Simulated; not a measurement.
# Si4Sc2C4, PBE: a self-consistent calculation at fixed positions

Program: an electronic-structure code (development build), plane waves with its own PAW datasets. The cell is a known structure type with other elements put in, then strained and with its atoms displaced. It was generated, and needn't be a real material.

## Input

Lengths are in Å, energies in eV and positions fractional. Keys for the starting density, mixing and convergence are left out.

```yaml
crystal:
  lattice:
    - [5.69258, -0.024037, 0.050963]
    - [-0.024037, 5.846349, 0.044068]
    - [0.033241, 0.028744, 3.828758]
  atoms:
    - { symbol: Si, position: [0.353303, 0.866485, 0.531661] }
    - { symbol: Si, position: [0.143231, 0.355554, 0.495309] }
    - { symbol: Si, position: [0.617727, 0.137305, 0.524198] }
    - { symbol: Si, position: [0.840693, 0.633705, 0.502015] }
    - { symbol: Sc, position: [0.006849, 0.990546, 0.009216] }
    - { symbol: Sc, position: [0.483944, 0.5243, 0.975595] }
    - { symbol: C, position: [0.152746, 0.687892, 0.505729] }
    - { symbol: C, position: [0.365556, 0.160975, 0.508448] }
    - { symbol: C, position: [0.829424, 0.337117, 0.493962] }
    - { symbol: C, position: [0.649239, 0.836767, 0.497919] }
kpoints:
  mp_grid: { grid: [3, 3, 5], shift: [0.5, 0.5, 0.0] }
magnetization:
  spin_polarized: false
scf:
  occupations: { method: fermi_dirac }
  lower_state_search: "off"
hamiltonian:
  pseudopotentials: { kind: paw }
  xc: pbe
basis:
  ecutwfc: 420
```

## Result

- Free energy: -7808.8662 eV per cell, -780.8866 eV per atom (its zero depends on the PAW datasets)
- Energy extrapolated to zero smearing: -7808.7896 eV per cell
- Valence electrons: 54
- k-points at the start of the run: 23
- Spin: not polarised

Electrons near each atom are the smooth valence density's integral over a sphere (radii in Å: Si 1.40, Sc 1.40, C 1.06). The spheres may overlap, only waves up to 11 Å⁻¹ are summed, and the values aren't ionic charges.

| Atom | Electrons |
|---|---|
| Si 1 | 5.83 |
| Si 2 | 4.68 |
| Si 3 | 5.99 |
| Si 4 | 5.25 |
| Sc 5 | 9.52 |
| Sc 6 | 9.57 |
| C 7 | 4.34 |
| C 8 | 4.70 |
| C 9 | 4.34 |
| C 10 | 4.48 |

Long-wave Fourier components of the smooth valence density, as its integral over the cell times exp(-iG·r), in electrons:

| h k l | d, Å | Re | Im |
|---|---|---|---|
| 0 1 0 | 5.846 | 0.72 | 2.08 |
| 1 0 0 | 5.692 | -1.22 | -1.10 |
| 1 -1 0 | 4.096 | 8.24 | -0.21 |
| 1 1 0 | 4.061 | 9.06 | -0.43 |
| 0 0 1 | 3.828 | -3.89 | 1.47 |
| 0 1 1 | 3.225 | -0.69 | 0.28 |
| 1 0 1 | 3.203 | 1.40 | -3.05 |
| 0 1 -1 | 3.180 | -0.14 | 2.30 |
| 1 0 -1 | 3.151 | 0.57 | 0.58 |
| 0 2 0 | 2.923 | 6.31 | -0.70 |
| 2 0 0 | 2.846 | 8.14 | 0.55 |
| 1 1 1 | 2.818 | 15.6 | 0.30 |
| 1 -1 1 | 2.800 | 15.9 | 2.11 |
| 1 -1 -1 | 2.794 | 15.9 | 1.60 |

This state isn't known to be the ground state.
